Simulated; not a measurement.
# O, r2SCAN: a self-consistent calculation at fixed positions

Program: an electronic-structure code (development build), plane waves with its own PAW datasets. The system is an isolated atom, molecule or cluster in a periodic box.

## Input

Lengths are in Å, energies in eV and positions fractional. Keys for the starting density, mixing and convergence are left out.

```yaml
crystal:
  lattice:
    - [11.833719, 0.0, 0.0]
    - [0.0, 10.213568, 0.0]
    - [0.0, 0.0, 11.204816]
  atoms:
    - { symbol: O, position: [0.224694, 0.351855, 0.873127] }
kpoints:
  mp_grid: { grid: [1, 1, 1], shift: [0.0, 0.0, 0.0] }
magnetization:
  spin_polarized: false
scf:
  occupations: { method: gaussian, width: 0.2954 }
  lower_state_search: "off"
hamiltonian:
  pseudopotentials: { kind: paw }
  xc: r2scan
basis:
  ecutwfc: 500
```

## Result

- Free energy: -560.7180 eV per cell, -560.7180 eV per atom (its zero depends on the PAW datasets)
- Energy extrapolated to zero smearing: -560.4902 eV per cell
- Valence electrons: 6
- k-points at the start of the run: 1
- Spin: not polarised

Electrons near each atom are the smooth valence density's integral over a sphere (radii in Å: O 0.95). The spheres may overlap, only waves up to 11 Å⁻¹ are summed, and the values aren't ionic charges.

| Atom | Electrons |
|---|---|
| O 1 | 5.02 |

Long-wave Fourier components of the smooth valence density, as its integral over the cell times exp(-iG·r), in electrons:

| h k l | d, Å | Re | Im |
|---|---|---|---|
| 1 0 0 | 11.834 | 0.93 | -5.78 |
| 0 0 1 | 11.205 | 4.08 | 4.17 |
| 0 1 0 | 10.214 | -3.47 | -4.65 |
| 1 0 1 | 8.136 | 4.65 | -3.28 |
| 1 0 -1 | 8.136 | -3.39 | -4.57 |
| 1 1 0 | 7.732 | -5.02 | 2.62 |
| 1 -1 0 | 7.732 | 3.95 | 4.06 |
| 0 1 1 | 7.548 | 0.88 | -5.57 |
| 0 1 -1 | 7.548 | -5.59 | -0.75 |
| 1 1 1 | 6.364 | -5.23 | -1.71 |
| 1 1 -1 | 6.364 | -1.59 | 5.27 |
| 1 -1 1 | 6.364 | -0.14 | 5.51 |
| 1 -1 -1 | 6.364 | 5.51 | 0.01 |
| 2 0 0 | 5.917 | -5.16 | -1.70 |

This state isn't known to be the ground state.
